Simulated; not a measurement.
# EuSbBa2O6, r2SCAN: a self-consistent calculation at fixed positions

Program: an electronic-structure code (development build), plane waves with its own PAW datasets. The cell is a known structure type with other elements put in, at an estimated volume. It was generated, and needn't be a real material.

## Input

Lengths are in Å, energies in eV and positions fractional. Keys for the starting density, mixing and convergence are left out.

```yaml
crystal:
  lattice:
    - [0.0, 4.36013197, 4.36013197]
    - [4.36013197, 0.0, 4.36013197]
    - [4.36013197, 4.36013197, 0.0]
  atoms:
    - { symbol: Eu, position: [0.0, 0.0, 0.0], spin: 6.0 }
    - { symbol: Sb, position: [0.5, 0.5, 0.5] }
    - { symbol: Ba, position: [0.25, 0.25, 0.25] }
    - { symbol: Ba, position: [0.75, 0.75, 0.75] }
    - { symbol: O, position: [0.727057347, 0.272942653, 0.272942653] }
    - { symbol: O, position: [0.272942653, 0.727057347, 0.727057347] }
    - { symbol: O, position: [0.272942653, 0.727057347, 0.272942653] }
    - { symbol: O, position: [0.727057347, 0.272942653, 0.727057347] }
    - { symbol: O, position: [0.272942653, 0.272942653, 0.727057347] }
    - { symbol: O, position: [0.727057347, 0.727057347, 0.272942653] }
kpoints:
  mp_grid: { grid: [4, 4, 4], shift: [0.0, 0.0, 0.0] }
magnetization:
  spin_polarized: true
scf:
  occupations: { method: fermi_dirac }
hamiltonian:
  pseudopotentials: { kind: paw }
  xc: r2scan
basis:
  ecutwfc: 500
```

## Result

- Free energy: -30631.1233 eV per cell, -3063.1123 eV per atom (its zero depends on the PAW datasets)
- Energy extrapolated to zero smearing: -30631.0923 eV per cell
- Valence electrons: 88
- k-points at the start of the run: 36 (the crystal's symmetry wasn't imposed)
- Spin: collinear
- Total spin moment of the cell: about 6.0 μB

Electrons near each atom are the smooth valence density's integral over a sphere (radii in Å: Eu 1.40, Sb 1.40, Ba 1.40, O 0.95). The spheres may overlap, only waves up to 11 Å⁻¹ are summed, and the values aren't ionic charges. The spin moments are the program's own, from other spheres that don't overlap.

| Atom | Electrons | Spin moment, μB |
|---|---|---|
| Eu 1 | 14.68 | 6.04 |
| Sb 2 | 13.98 | 0.00 |
| Ba 3 | 7.31 | 0.00 |
| Ba 4 | 7.31 | 0.00 |
| O 5 | 5.72 | -0.03 |
| O 6 | 5.72 | -0.03 |
| O 7 | 5.72 | -0.03 |
| O 8 | 5.72 | -0.03 |
| O 9 | 5.72 | -0.03 |
| O 10 | 5.72 | -0.03 |

Long-wave Fourier components of the smooth valence density, as its integral over the cell times exp(-iG·r), in electrons:

| h k l | d, Å | Re | Im |
|---|---|---|---|
| 0 1 0 | 5.035 | -3.32 | 0.00 |
| 1 0 0 | 5.035 | -3.31 | 0.00 |
| 1 1 1 | 5.035 | -3.31 | 0.00 |
| 0 0 1 | 5.035 | -3.31 | 0.00 |
| 0 1 1 | 4.360 | 23.3 | 0.00 |
| 1 0 1 | 4.360 | 23.3 | 0.00 |
| 1 1 0 | 4.360 | 23.3 | 0.00 |
| 0 1 -1 | 3.083 | 17.2 | 0.00 |
| 1 0 -1 | 3.083 | 17.2 | 0.00 |
| 1 2 1 | 3.083 | 17.2 | 0.00 |
| 1 -1 0 | 3.083 | 17.2 | 0.00 |
| 2 1 1 | 3.083 | 17.2 | 0.00 |
| 1 1 2 | 3.083 | 17.2 | 0.00 |
| 0 2 1 | 2.629 | 1.74 | 0.00 |

This state isn't known to be the ground state.
